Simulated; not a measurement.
# Na2I2O5, r2SCAN: a self-consistent calculation at fixed positions

Program: an electronic-structure code (development build), plane waves with its own PAW datasets. The cell is a crystal's, with a point defect. It was generated, and needn't be a real material.

## Input

Lengths are in Å, energies in eV and positions fractional. Keys for the starting density, mixing and convergence are left out.

```yaml
crystal:
  lattice:
    - [4.636745, 0.056621, 0.021279]
    - [-1.586731, 5.524321, -0.137223]
    - [0.028478, -0.210594, 7.345421]
  atoms:
    - { symbol: Na, position: [0.946029, 0.011568, 0.801894] }
    - { symbol: Na, position: [0.91641, 0.993745, 0.284368] }
    - { symbol: I, position: [0.592588, 0.322422, 0.047129] }
    - { symbol: I, position: [0.637062, 0.392441, 0.544144] }
    - { symbol: O, position: [0.96932, 0.272056, 0.060157] }
    - { symbol: O, position: [0.741779, 0.614792, 0.360553] }
    - { symbol: O, position: [0.445149, 0.113222, 0.872006] }
    - { symbol: O, position: [0.430126, 0.105101, 0.239858] }
    - { symbol: O, position: [0.762324, 0.602563, 0.735854] }
kpoints:
  mp_grid: { grid: [4, 3, 3], shift: [0.5, 0.0, 0.5] }
magnetization:
  spin_polarized: false
scf:
  occupations: { method: gaussian, width: 0.0471 }
  lower_state_search: "off"
hamiltonian:
  pseudopotentials: { kind: paw }
  xc: r2scan
total_charge: -1
basis:
  ecutwfc: 500
```

## Result

- Free energy: -20863.7060 eV per cell, -2318.1896 eV per atom (its zero depends on the PAW datasets)
- Energy extrapolated to zero smearing: -20863.7026 eV per cell
- Valence electrons: 83
- k-points at the start of the run: 18
- Spin: not polarised

Electrons near each atom are the smooth valence density's integral over a sphere (radii in Å: Na 1.40, I 1.40, O 0.95). The spheres may overlap, only waves up to 11 Å⁻¹ are summed, and the values aren't ionic charges.

| Atom | Electrons |
|---|---|
| Na 1 | 8.35 |
| Na 2 | 8.40 |
| I 3 | 16.06 |
| I 4 | 15.70 |
| O 5 | 5.76 |
| O 6 | 5.72 |
| O 7 | 5.88 |
| O 8 | 5.68 |
| O 9 | 5.79 |

Long-wave Fourier components of the smooth valence density, as its integral over the cell times exp(-iG·r), in electrons:

| h k l | d, Å | Re | Im |
|---|---|---|---|
| 0 0 1 | 7.338 | 6.24 | -3.02 |
| 0 1 0 | 5.537 | -2.12 | -27.1 |
| 0 1 -1 | 4.535 | 14.0 | -10.0 |
| 1 0 0 | 4.472 | -9.93 | 30.6 |
| 0 1 1 | 4.313 | 6.81 | -16.9 |
| 1 -1 0 | 4.040 | 11.9 | -30.1 |
| 1 0 -1 | 3.829 | 1.19 | -7.61 |
| 1 0 1 | 3.809 | -0.94 | -5.66 |
| 0 0 2 | 3.669 | -0.30 | -0.09 |
| 1 -1 1 | 3.589 | -4.41 | 5.75 |
| 1 -1 -1 | 3.491 | -8.89 | 2.51 |
| 0 1 -2 | 3.135 | -10.7 | -31.3 |
| 1 1 0 | 3.102 | 16.3 | -0.36 |
| 0 1 2 | 2.988 | -32.7 | -2.23 |

This state isn't known to be the ground state.
